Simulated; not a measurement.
# O9P3BeNi, LDA: a self-consistent calculation at fixed positions

Program: an electronic-structure code (development build), plane waves with its own PAW datasets. The cell is a known structure type with other elements put in, at an estimated volume. It was generated, and needn't be a real material.

## Input

Lengths are in Å, energies in eV and positions fractional. Keys for the starting density, mixing and convergence are left out.

```yaml
crystal:
  lattice:
    - [4.736883, 2.73484, 2.18206]
    - [-4.736883, 2.73484, 2.18206]
    - [0.0, -5.46968, 2.18206]
  atoms:
    - { symbol: O, position: [0.6401, 0.9022, 0.9425] }
    - { symbol: O, position: [0.9425, 0.6401, 0.9022] }
    - { symbol: O, position: [0.9022, 0.9425, 0.6401] }
    - { symbol: P, position: [0.4795, 0.0311, 0.8974] }
    - { symbol: P, position: [0.8974, 0.4795, 0.0311] }
    - { symbol: P, position: [0.0311, 0.8974, 0.4795] }
    - { symbol: O, position: [0.2751, 0.8695, 0.6217] }
    - { symbol: O, position: [0.6217, 0.2751, 0.8695] }
    - { symbol: O, position: [0.8695, 0.6217, 0.2751] }
    - { symbol: Be, position: [0.4933, 0.4933, 0.4933] }
    - { symbol: O, position: [0.3653, 0.0995, 0.0686] }
    - { symbol: O, position: [0.0686, 0.3653, 0.0995] }
    - { symbol: O, position: [0.0995, 0.0686, 0.3653] }
    - { symbol: Ni, position: [0.0, 0.0, 0.0] }
kpoints:
  mp_grid: { grid: [4, 4, 4], shift: [0.5, 0.5, 0.5] }
magnetization:
  spin_polarized: false
scf:
  occupations: { method: fermi_dirac }
  lower_state_search: "off"
hamiltonian:
  pseudopotentials: { kind: paw }
  xc: lda
basis:
  ecutwfc: 420
```

## Result

- Free energy: -13032.0515 eV per cell, -930.8608 eV per atom (its zero depends on the PAW datasets)
- Energy extrapolated to zero smearing: -13031.8835 eV per cell
- Valence electrons: 89
- k-points at the start of the run: 12
- Spin: not polarised

Electrons near each atom are the smooth valence density's integral over a sphere (radii in Å: O 0.95, P 1.39, Be 1.31, Ni 1.38). The spheres may overlap, only waves up to 11 Å⁻¹ are summed, and the values aren't ionic charges.

| Atom | Electrons |
|---|---|
| O 1 | 6.06 |
| O 2 | 6.06 |
| O 3 | 6.06 |
| P 4 | 11.82 |
| P 5 | 11.82 |
| P 6 | 11.82 |
| O 7 | 6.20 |
| O 8 | 6.20 |
| O 9 | 6.20 |
| Be 10 | 0.89 |
| O 11 | 6.05 |
| O 12 | 6.05 |
| O 13 | 6.05 |
| Ni 14 | 18.61 |

Long-wave Fourier components of the smooth valence density, as its integral over the cell times exp(-iG·r), in electrons:

| h k l | d, Å | Re | Im |
|---|---|---|---|
| 0 0 1 | 5.117 | 28.4 | 2.95 |
| 0 1 0 | 5.117 | 28.4 | 2.95 |
| 1 0 0 | 5.117 | 28.4 | 2.95 |
| 0 1 -1 | 4.737 | 12.1 | -16.9 |
| 1 0 -1 | 4.737 | 12.1 | 16.9 |
| 1 -1 0 | 4.737 | 12.1 | -16.9 |
| 1 1 -1 | 3.476 | 0.76 | -5.79 |
| 1 -1 1 | 3.476 | 0.76 | -5.79 |
| 1 -1 -1 | 3.476 | 0.76 | 5.79 |
| 0 1 1 | 3.040 | 2.23 | -0.97 |
| 1 0 1 | 3.040 | 2.23 | -0.97 |
| 1 1 0 | 3.040 | 2.23 | -0.97 |
| 0 1 -2 | 2.803 | 18.0 | 1.15 |
| 0 2 -1 | 2.803 | 20.1 | 0.37 |

This state isn't known to be the ground state.
